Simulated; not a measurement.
# Ba2FeMoO6, PBE +U: a self-consistent calculation at fixed positions

Program: an electronic-structure code (development build), plane waves with its own PAW datasets. The cell is strained, with displaced atoms. It was generated, and needn't be a real material.

## Input

Lengths are in Å, energies in eV and positions fractional. Keys for the starting density, mixing and convergence are left out.

```yaml
crystal:
  lattice:
    - [0.009661, 3.989376, 4.036]
    - [4.064192, -0.019583, 4.065243]
    - [4.038211, 3.992638, 0.006399]
  atoms:
    - { symbol: Ba, position: [0.270441, 0.245466, 0.225343] }
    - { symbol: Ba, position: [0.774629, 0.794404, 0.727969] }
    - { symbol: Fe, position: [0.49958, 0.504312, 0.479018] }
    - { symbol: Mo, position: [0.996331, 0.02469, 0.019106] }
    - { symbol: O, position: [0.750693, 0.292998, 0.212996] }
    - { symbol: O, position: [0.236986, 0.736419, 0.258759] }
    - { symbol: O, position: [0.269994, 0.74665, 0.7383] }
    - { symbol: O, position: [0.740179, 0.262056, 0.759983] }
    - { symbol: O, position: [0.224795, 0.233256, 0.780406] }
    - { symbol: O, position: [0.761927, 0.765649, 0.251903] }
kpoints:
  mp_grid: { grid: [4, 4, 4], shift: [0.5, 0.0, 0.5] }
magnetization:
  spin_polarized: true
scf:
  occupations: { method: fermi_dirac }
hamiltonian:
  pseudopotentials: { kind: paw }
  xc: pbe
  hubbard:
    projectors: all-electron-ortho-atomic
    sites:
      - { species: Fe, l: d, u_eff: 4.58 }
      - { species: O, l: p, u_eff: 0.0 }
    v: [{ species: [Fe, O], l: [d, p], v: 0.67, r_cut: 2.323 }]
basis:
  ecutwfc: 420
```

## Result

- Free energy: -24745.2018 eV per cell, -2474.5202 eV per atom (its zero depends on the PAW datasets)
- Energy extrapolated to zero smearing: -24745.1941 eV per cell
- Valence electrons: 86
- k-points at the start of the run: 32
- Spin: collinear
- Total spin moment of the cell: about 4.0 μB

Electrons near each atom are the smooth valence density's integral over a sphere (radii in Å: Ba 1.40, Fe 1.40, Mo 1.40, O 0.95). The spheres may overlap, only waves up to 11 Å⁻¹ are summed, and the values aren't ionic charges. The spin moments are the program's own, from other spheres that don't overlap.

| Atom | Electrons | Spin moment, μB |
|---|---|---|
| Ba 1 | 7.44 | 0.00 |
| Ba 2 | 7.44 | 0.00 |
| Fe 3 | 15.87 | 3.28 |
| Mo 4 | 13.62 | 0.03 |
| O 5 | 5.77 | 0.03 |
| O 6 | 5.74 | 0.04 |
| O 7 | 5.64 | 0.06 |
| O 8 | 5.67 | 0.04 |
| O 9 | 5.80 | 0.03 |
| O 10 | 5.68 | 0.04 |

Long-wave Fourier components of the smooth valence density, as its integral over the cell times exp(-iG·r), in electrons:

| h k l | d, Å | Re | Im |
|---|---|---|---|
| 0 1 0 | 4.684 | -2.69 | -1.14 |
| 1 1 1 | 4.653 | -3.15 | -3.59 |
| 0 0 1 | 4.644 | -1.17 | -2.88 |
| 1 0 0 | 4.639 | -2.27 | 0.30 |
| 1 1 0 | 4.047 | 22.6 | -0.41 |
| 0 1 1 | 4.046 | 21.8 | -3.38 |
| 1 0 1 | 4.001 | 21.8 | 0.89 |
| 1 2 1 | 2.874 | 14.9 | -1.38 |
| 0 1 -1 | 2.853 | 14.9 | -7.45 |
| 1 -1 0 | 2.851 | 15.5 | 0.76 |
| 1 0 -1 | 2.849 | 15.6 | -0.35 |
| 1 1 2 | 2.839 | 14.7 | -1.83 |
| 2 1 1 | 2.837 | 15.2 | -3.49 |
| 1 2 0 | 2.449 | -10.9 | -0.38 |

This state isn't known to be the ground state.
